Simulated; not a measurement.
# CuMnF2, HSE06: a self-consistent calculation at fixed positions

Program: an electronic-structure code (development build), plane waves with its own PAW datasets. The cell is a known structure type with other elements put in, then strained and with its atoms displaced. It was generated, and needn't be a real material.

## Input

Lengths are in Å, energies in eV and positions fractional. Keys for the starting density, mixing and convergence are left out.

```yaml
crystal:
  lattice:
    - [0.006932, 3.028232, -0.010518]
    - [3.029663, -1.507471, 0.101139]
    - [1.432962, 0.024389, -6.059723]
  atoms:
    - { symbol: Cu, position: [0.518923, 0.003266, 0.523184], spin: 1.0 }
    - { symbol: Mn, position: [0.078607, 0.05591, 0.017544], spin: -4.5 }
    - { symbol: F, position: [0.435248, 0.83343, 0.854468] }
    - { symbol: F, position: [0.555628, 0.140138, 0.111622] }
kpoints:
  mp_grid: { grid: [4, 4, 2], shift: [0, 0, 0] }
magnetization:
  spin_polarized: true
scf:
  occupations: { method: gaussian, width: 0.0291 }
hamiltonian:
  pseudopotentials: { kind: paw }
  xc: hse06
basis:
  ecutwfc: 420
```

## Result

The hybrid ran on the mesh above. Its free energy and density were then corrected to a 7×6×3 mesh, by adding the change that a PBE run showed between the two meshes.

- Free energy: -12134.4568 eV per cell, -3033.6142 eV per atom (its zero depends on the PAW datasets)
- Valence electrons: 48
- k-points at the start of the run: 20
- Spin: collinear
- Total spin moment of the cell: about -4.8 μB

Electrons near each atom are the smooth valence density's integral over a sphere (radii in Å: Cu 1.40, Mn 1.40, F 0.96). The spheres may overlap, only waves up to 11 Å⁻¹ are summed, and the values aren't ionic charges. The spin moments are the program's own, from other spheres that don't overlap.

| Atom | Electrons | Spin moment, μB |
|---|---|---|
| Cu 1 | 18.19 | -0.01 |
| Mn 2 | 16.60 | -3.14 |
| F 3 | 6.84 | -0.10 |
| F 4 | 7.25 | -0.14 |

Long-wave Fourier components of the smooth valence density, as its integral over the cell times exp(-iG·r), in electrons:

| h k l | d, Å | Re | Im |
|---|---|---|---|
| 0 0 1 | 6.102 | 4.77 | 2.06 |
| 0 0 2 | 3.051 | 23.9 | -6.56 |
| 0 1 0 | 2.974 | 30.4 | -3.32 |
| 0 1 1 | 2.911 | -7.23 | -2.55 |
| 1 0 0 | 2.702 | -14.9 | -3.23 |
| 1 -1 0 | 2.695 | -12.8 | 0.45 |
| 1 0 1 | 2.564 | 17.0 | -9.38 |
| 1 -1 -1 | 2.546 | 21.1 | 0.61 |
| 0 1 -1 | 2.485 | 5.43 | -4.07 |
| 1 -1 1 | 2.392 | 12.0 | -5.87 |
| 1 0 -1 | 2.386 | 12.6 | -2.33 |
| 0 1 2 | 2.380 | 12.2 | -11.1 |
| 1 0 2 | 2.127 | -1.53 | 0.36 |
| 1 -1 -2 | 2.110 | 1.08 | -3.01 |

This state isn't known to be the ground state.
